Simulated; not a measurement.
# CdN2C2, HSE06: a self-consistent calculation at fixed positions

Program: an electronic-structure code (development build), plane waves with its own PAW datasets. The cell is a known structure type with other elements put in, at an estimated volume. It was generated, and needn't be a real material.

## Input

Lengths are in Å, energies in eV and positions fractional. Keys for the starting density, mixing and convergence are left out.

```yaml
crystal:
  lattice:
    - [3.42067, 3.466997, 0.0]
    - [3.42067, -3.466997, 0.0]
    - [0.0, 0.0, -3.312157]
  atoms:
    - { symbol: Cd, position: [0.0, 0.0, 0.0] }
    - { symbol: "N", position: [0.25, 0.75, 0.0] }
    - { symbol: "N", position: [0.75, 0.25, 0.0] }
    - { symbol: C, position: [0.226, 0.226, 0.5] }
    - { symbol: C, position: [0.774, 0.774, 0.5] }
kpoints:
  mp_grid: { grid: [2, 2, 3], shift: [0, 0, 0] }
magnetization:
  spin_polarized: false
scf:
  occupations: { method: fermi_dirac }
hamiltonian:
  pseudopotentials: { kind: paw }
  xc: hse06
basis:
  ecutwfc: 420
```

## Result

The hybrid ran on the mesh above. Its free energy and density were then corrected to a 4×4×5 mesh, by adding the change that a PBE run showed between the two meshes.

- Free energy: -9500.8935 eV per cell, -1900.1787 eV per atom (its zero depends on the PAW datasets)
- Valence electrons: 38
- k-points at the start of the run: 6
- Spin: not polarised

Electrons near each atom are the smooth valence density's integral over a sphere (radii in Å: Cd 1.40, N 1.02, C 1.06). The spheres may overlap, only waves up to 11 Å⁻¹ are summed, and the values aren't ionic charges.

| Atom | Electrons |
|---|---|
| Cd 1 | 20.36 |
| N 2 | 4.57 |
| N 3 | 4.57 |
| C 4 | 2.98 |
| C 5 | 2.98 |

Long-wave Fourier components of the smooth valence density, as the integral over the cell of the density times exp(-iG·r), in electrons:

| h k l | d, Å | Re | Im |
|---|---|---|---|
| 1 0 0 | 4.870 | 17.6 | 0.00 |
| 0 1 0 | 4.870 | 17.6 | 0.00 |
| 1 -1 0 | 3.467 | 12.1 | 0.00 |
| 1 1 0 | 3.421 | 17.1 | 0.00 |
| 0 0 1 | 3.312 | 16.6 | 0.00 |
| 0 1 1 | 2.739 | 11.9 | 0.00 |
| 0 1 -1 | 2.739 | 11.9 | 0.00 |
| 1 0 1 | 2.739 | 11.9 | 0.00 |
| 1 0 -1 | 2.739 | 11.9 | 0.00 |
| 2 0 0 | 2.435 | 3.29 | 0.00 |
| 0 2 0 | 2.435 | 3.29 | 0.00 |
| 1 -1 1 | 2.395 | 3.14 | 0.00 |
| 1 -1 -1 | 2.395 | 3.14 | 0.00 |
| 1 1 1 | 2.380 | 18.9 | 0.00 |

This state isn't known to be the ground state.
